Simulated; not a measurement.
# Tl4Ti2, a composed functional: a self-consistent calculation at fixed positions

Program: an electronic-structure code (development build), plane waves with its own PAW datasets. The cell is a known structure type with other elements put in, at an estimated volume. It was generated, and needn't be a real material.

## Input

Lengths are in Å, energies in eV and positions fractional. Keys for the starting density, mixing and convergence are left out.

```yaml
crystal:
  lattice:
    - [-3.320606, 3.320606, 2.900794]
    - [3.320606, -3.320606, 2.900794]
    - [3.320606, 3.320606, -2.900794]
  atoms:
    - { symbol: Tl, position: [0.65156, 0.15156, 0.80312] }
    - { symbol: Tl, position: [0.15156, 0.34844, 0.5] }
    - { symbol: Tl, position: [0.34844, 0.84844, 0.19688] }
    - { symbol: Tl, position: [0.84844, 0.65156, 0.5] }
    - { symbol: Ti, position: [0.25, 0.25, 0.0] }
    - { symbol: Ti, position: [0.75, 0.75, 0.0] }
kpoints:
  mp_grid: { grid: [3, 3, 2], shift: [0, 0, 0] }
magnetization:
  spin_polarized: false
scf:
  occupations: { method: fermi_dirac }
hamiltonian:
  pseudopotentials: { kind: paw }
  xc: { exchange: pbesol, correlation: pbesol, exx: { coeff: 0.37 } }
basis:
  ecutwfc: 420
```

## Result

The hybrid ran on the mesh above. Its free energy and density were then corrected to a 4×4×4 mesh, by adding the change that a PBEsol run showed between the two meshes.

- Free energy: -50395.8993 eV per cell, -8399.3165 eV per atom (its zero depends on the PAW datasets)
- Valence electrons: 76
- k-points at the start of the run: 8
- Spin: not polarised

Electrons near each atom are the smooth valence density's integral over a sphere (radii in Å: Tl 1.40, Ti 1.40). The spheres may overlap, only waves up to 11 Å⁻¹ are summed, and the values aren't ionic charges.

| Atom | Electrons |
|---|---|
| Tl 1 | 11.45 |
| Tl 2 | 11.46 |
| Tl 3 | 11.45 |
| Tl 4 | 11.46 |
| Ti 5 | 10.76 |
| Ti 6 | 10.76 |

Long-wave Fourier components of the smooth valence density, as its integral over the cell times exp(-iG·r), in electrons:

| h k l | d, Å | Re | Im |
|---|---|---|---|
| 1 -1 0 | 4.696 | 5.88 | 0.00 |
| 0 0 1 | 4.696 | 5.87 | 0.00 |
| 1 -1 -1 | 3.321 | 5.53 | 0.00 |
| 1 -1 1 | 3.321 | 5.53 | 0.00 |
| 1 1 -1 | 2.901 | 13.0 | 0.00 |
| 0 1 1 | 2.644 | 18.2 | 0.00 |
| 0 1 -2 | 2.644 | -18.3 | 0.00 |
| 1 0 1 | 2.644 | -18.2 | 0.00 |
| 1 0 -2 | 2.644 | 18.3 | 0.00 |
| 1 -2 0 | 2.644 | -18.2 | 0.00 |
| 1 -2 1 | 2.644 | 18.3 | 0.00 |
| 2 -1 0 | 2.644 | 18.2 | 0.00 |
| 2 -1 -1 | 2.644 | -18.3 | 0.00 |
| 0 2 -1 | 2.468 | -18.9 | 0.00 |

This state isn't known to be the ground state.
